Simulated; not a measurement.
# H12Cs2Nb2, PBE: a self-consistent calculation at fixed positions

Program: an electronic-structure code (development build), plane waves with its own PAW datasets. The cell is a known structure type with other elements put in, then strained and with its atoms displaced. It was generated, and needn't be a real material.

## Input

Lengths are in Å, energies in eV and positions fractional. Keys for the starting density, mixing and convergence are left out.

```yaml
crystal:
  lattice:
    - [5.01884, -0.00039, -0.104278]
    - [-0.00039, 5.230334, -0.044167]
    - [-0.202315, -0.08569, 9.57699]
  atoms:
    - { symbol: H, position: [0.339354, 0.096113, 0.093661] }
    - { symbol: H, position: [0.111165, 0.75625, 0.893774] }
    - { symbol: H, position: [0.725729, 0.897001, 0.132813] }
    - { symbol: H, position: [0.859876, 0.260482, 0.892983] }
    - { symbol: H, position: [0.750312, 0.11219, 0.60798] }
    - { symbol: H, position: [0.846982, 0.733346, 0.39254] }
    - { symbol: H, position: [0.252454, 0.907395, 0.603819] }
    - { symbol: H, position: [0.104602, 0.27768, 0.394858] }
    - { symbol: H, position: [0.315392, 0.725222, 0.253096] }
    - { symbol: H, position: [0.743948, 0.712104, 0.749251] }
    - { symbol: H, position: [0.697868, 0.315321, 0.245433] }
    - { symbol: H, position: [0.304849, 0.333999, 0.74989] }
    - { symbol: Cs, position: [0.52788, 0.47722, 0.001775] }
    - { symbol: Cs, position: [0.471495, 0.509517, 0.483952] }
    - { symbol: Nb, position: [0.009039, 0.998159, 0.277313] }
    - { symbol: Nb, position: [0.034482, 0.994698, 0.749881] }
kpoints:
  mp_grid: { grid: [4, 4, 2], shift: [0.0, 0.5, 0.0] }
magnetization:
  spin_polarized: false
scf:
  occupations: { method: fermi_dirac }
  lower_state_search: "off"
hamiltonian:
  pseudopotentials: { kind: paw }
  xc: pbe
basis:
  ecutwfc: 420
```

## Result

- Free energy: -20626.3436 eV per cell, -1289.1465 eV per atom (its zero depends on the PAW datasets)
- Energy extrapolated to zero smearing: -20626.3097 eV per cell
- Valence electrons: 56
- k-points at the start of the run: 16
- Spin: not polarised

Electrons near each atom are the smooth valence density's integral over a sphere (radii in Å: H 0.66, Cs 1.40, Nb 1.40). The spheres may overlap, only waves up to 11 Å⁻¹ are summed, and the values aren't ionic charges.

| Atom | Electrons |
|---|---|
| H 1 | 0.54 |
| H 2 | 0.64 |
| H 3 | 0.60 |
| H 4 | 0.60 |
| H 5 | 0.60 |
| H 6 | 0.63 |
| H 7 | 0.66 |
| H 8 | 0.67 |
| H 9 | 0.60 |
| H 10 | 0.59 |
| H 11 | 0.58 |
| H 12 | 0.58 |
| Cs 13 | 6.73 |
| Cs 14 | 6.74 |
| Nb 15 | 10.84 |
| Nb 16 | 10.88 |

Long-wave Fourier components of the smooth valence density, as its integral over the cell times exp(-iG·r), in electrons:

| h k l | d, Å | Re | Im |
|---|---|---|---|
| 0 0 1 | 9.570 | -2.04 | -0.75 |
| 0 1 0 | 5.230 | 9.35 | 0.02 |
| 1 0 0 | 5.016 | 8.76 | -2.06 |
| 0 0 2 | 4.785 | -9.73 | 4.14 |
| 0 1 -1 | 4.623 | -1.50 | -1.78 |
| 0 1 1 | 4.556 | -1.35 | -0.47 |
| 1 0 -1 | 4.521 | -3.63 | 0.72 |
| 1 0 1 | 4.368 | -0.42 | 3.04 |
| 1 -1 0 | 3.621 | 23.1 | -2.95 |
| 1 1 0 | 3.619 | 23.6 | -1.20 |
| 0 1 -2 | 3.561 | -21.3 | 0.09 |
| 1 0 -2 | 3.537 | -21.7 | -3.27 |
| 0 1 2 | 3.500 | -21.4 | -2.10 |
| 1 1 -1 | 3.433 | -1.52 | 0.44 |

This state isn't known to be the ground state.
